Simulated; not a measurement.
# Sb4Na12, a composed functional: a self-consistent calculation at fixed positions

Program: an electronic-structure code (development build), plane waves with its own PAW datasets. The cell is a slab in vacuum. It was generated, and needn't be a real material.

## Input

Lengths are in Å, energies in eV and positions fractional. Keys for the starting density, mixing and convergence are left out.

```yaml
crystal:
  lattice:
    - [10.656257, 0.0, 0.0]
    - [-1.13908, -5.149099, 0.0]
    - [0.0, 0.0, 20.835225]
  atoms:
    - { symbol: Sb, position: [0.159923, 0.51135, 0.080687] }
    - { symbol: Sb, position: [0.967994, 0.92829, 0.271976] }
    - { symbol: Sb, position: [0.716683, 0.780843, 0.049074] }
    - { symbol: Sb, position: [0.497872, 0.198383, 0.236681] }
    - { symbol: Na, position: [0.250423, 0.052898, 0.015294] }
    - { symbol: Na, position: [0.038757, 0.483345, 0.218005] }
    - { symbol: Na, position: [0.626876, 0.236734, 0.114372] }
    - { symbol: Na, position: [0.446413, 0.662723, 0.308585] }
    - { symbol: Na, position: [0.444205, 0.663339, 0.152136] }
    - { symbol: Na, position: [0.249831, 0.084676, 0.342697] }
    - { symbol: Na, position: [0.945269, 0.882292, 0.107585] }
    - { symbol: Na, position: [0.770463, 0.345657, 0.307398] }
    - { symbol: Na, position: [0.901263, 0.363278, 0.016597] }
    - { symbol: Na, position: [0.717186, 0.790422, 0.216095] }
    - { symbol: Na, position: [0.240617, 0.070056, 0.178965] }
    - { symbol: Na, position: [0.029601, 0.475276, 0.369842] }
kpoints:
  mp_grid: { grid: [2, 4, 1], shift: [0.0, 0.0, 0.0] }
magnetization:
  spin_polarized: false
scf:
  occupations: { method: fermi_dirac, width: 0.0225 }
  lower_state_search: "off"
hamiltonian:
  pseudopotentials: { kind: paw }
  xc: { exchange: { slater: 0.27, rpw86: 0.73 }, correlation: pbe }
basis:
  ecutwfc: 420
```

## Result

- Free energy: -43678.0471 eV per cell, -2729.8779 eV per atom (its zero depends on the PAW datasets)
- Energy extrapolated to zero smearing: -43678.0368 eV per cell
- Valence electrons: 168
- k-points at the start of the run: 6
- Spin: not polarised

Electrons near each atom are the smooth valence density's integral over a sphere (radii in Å: Sb 1.40, Na 1.40). The spheres may overlap, only waves up to 11 Å⁻¹ are summed, and the values aren't ionic charges.

| Atom | Electrons |
|---|---|
| Sb 1 | 13.10 |
| Sb 2 | 13.14 |
| Sb 3 | 13.08 |
| Sb 4 | 13.17 |
| Na 5 | 8.21 |
| Na 6 | 8.35 |
| Na 7 | 8.33 |
| Na 8 | 8.27 |
| Na 9 | 8.27 |
| Na 10 | 8.23 |
| Na 11 | 8.37 |
| Na 12 | 8.24 |
| Na 13 | 8.24 |
| Na 14 | 8.31 |
| Na 15 | 8.29 |
| Na 16 | 8.21 |

Long-wave Fourier components of the smooth valence density, as its integral over the cell times exp(-iG·r), in electrons:

| h k l | d, Å | Re | Im |
|---|---|---|---|
| 0 0 1 | 20.835 | 53.2 | -118 |
| 0 0 2 | 10.418 | -29.8 | -33.4 |
| 1 0 0 | 10.405 | 14.0 | 0.42 |
| 1 0 1 | 9.309 | 2.62 | 1.24 |
| 1 0 -1 | 9.309 | 3.50 | 9.79 |
| 1 0 2 | 7.362 | 14.7 | 6.34 |
| 1 0 -2 | 7.362 | 6.45 | -5.93 |
| 0 0 3 | 6.945 | 22.1 | -4.03 |
| 1 0 3 | 5.776 | 11.4 | -7.61 |
| 1 0 -3 | 5.776 | 21.9 | 13.7 |
| 0 0 4 | 5.209 | 12.2 | -35.4 |
| 2 0 0 | 5.202 | 3.87 | -5.36 |
| 0 1 0 | 5.149 | 1.61 | 1.10 |
| 1 -1 0 | 5.071 | 4.74 | -6.50 |

This state isn't known to be the ground state.
